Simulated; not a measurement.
# Os2Ga4, a composed functional: a self-consistent calculation at fixed positions

Program: an electronic-structure code (development build), plane waves with its own PAW datasets. The cell matches entry 1522721 of the Crystallography Open Database, at 1.031 times its volume per atom.

## Input

Lengths are in Å, energies in eV and positions fractional. Keys for the starting density, mixing and convergence are left out.

```yaml
crystal:
  lattice:
    - [0.0, 2.39431375, 4.4183676]
    - [4.16327721, 0.0, 4.4183676]
    - [4.16327721, 2.39431375, 0.0]
  atoms:
    - { symbol: Os, position: [0.0, 0.0, 0.0] }
    - { symbol: Os, position: [0.25, 0.25, 0.25] }
    - { symbol: Ga, position: [0.67, 0.33, 0.33] }
    - { symbol: Ga, position: [0.33, 0.67, 0.67] }
    - { symbol: Ga, position: [0.58, 0.92, 0.92] }
    - { symbol: Ga, position: [0.92, 0.58, 0.58] }
kpoints:
  mp_grid: { grid: [5, 5, 5], shift: [0.0, 0.5, 0.5] }
magnetization:
  spin_polarized: false
scf:
  occupations: { method: cold, width: 0.2304 }
  lower_state_search: "off"
hamiltonian:
  pseudopotentials: { kind: paw }
  xc:
    exchange: { pbe: { weight: 1.0, kappa: 1.137, mu: 0.25 } }
    correlation: pbe
basis:
  ecutwfc: 420
```

## Result

- Free energy: -38082.9272 eV per cell, -6347.1545 eV per atom (its zero depends on the PAW datasets)
- Energy extrapolated to zero smearing: -38082.9272 eV per cell
- Valence electrons: 84
- k-points at the start of the run: 27
- Spin: not polarised

Electrons near each atom are the smooth valence density's integral over a sphere (radii in Å: Os 1.40, Ga 1.40). The spheres may overlap, only waves up to 11 Å⁻¹ are summed, and the values aren't ionic charges.

| Atom | Electrons |
|---|---|
| Os 1 | 14.91 |
| Os 2 | 14.91 |
| Ga 3 | 12.41 |
| Ga 4 | 12.41 |
| Ga 5 | 12.41 |
| Ga 6 | 12.41 |

Long-wave Fourier components of the smooth valence density, as its integral over the cell times exp(-iG·r), in electrons:

| h k l | d, Å | Re | Im |
|---|---|---|---|
| 0 0 1 | 3.757 | 1.31 | -1.31 |
| 0 1 0 | 3.757 | 1.31 | -1.31 |
| 1 0 0 | 3.757 | 1.31 | -1.31 |
| 1 1 1 | 3.757 | 1.31 | 1.31 |
| 1 0 -1 | 3.030 | -1.12 | 0.00 |
| 1 2 1 | 3.030 | -1.12 | 0.00 |
| 1 1 -1 | 2.402 | -0.72 | 0.72 |
| 1 2 0 | 2.402 | -0.72 | -0.72 |
| 2 1 0 | 2.402 | -0.72 | -0.72 |
| 2 2 1 | 2.402 | -0.72 | 0.72 |
| 0 1 2 | 2.317 | 22.0 | 22.0 |
| 0 2 1 | 2.317 | 22.0 | 22.0 |
| 1 2 2 | 2.317 | 22.0 | -22.0 |
| 1 -1 -1 | 2.317 | 22.0 | 22.0 |

This state isn't known to be the ground state.
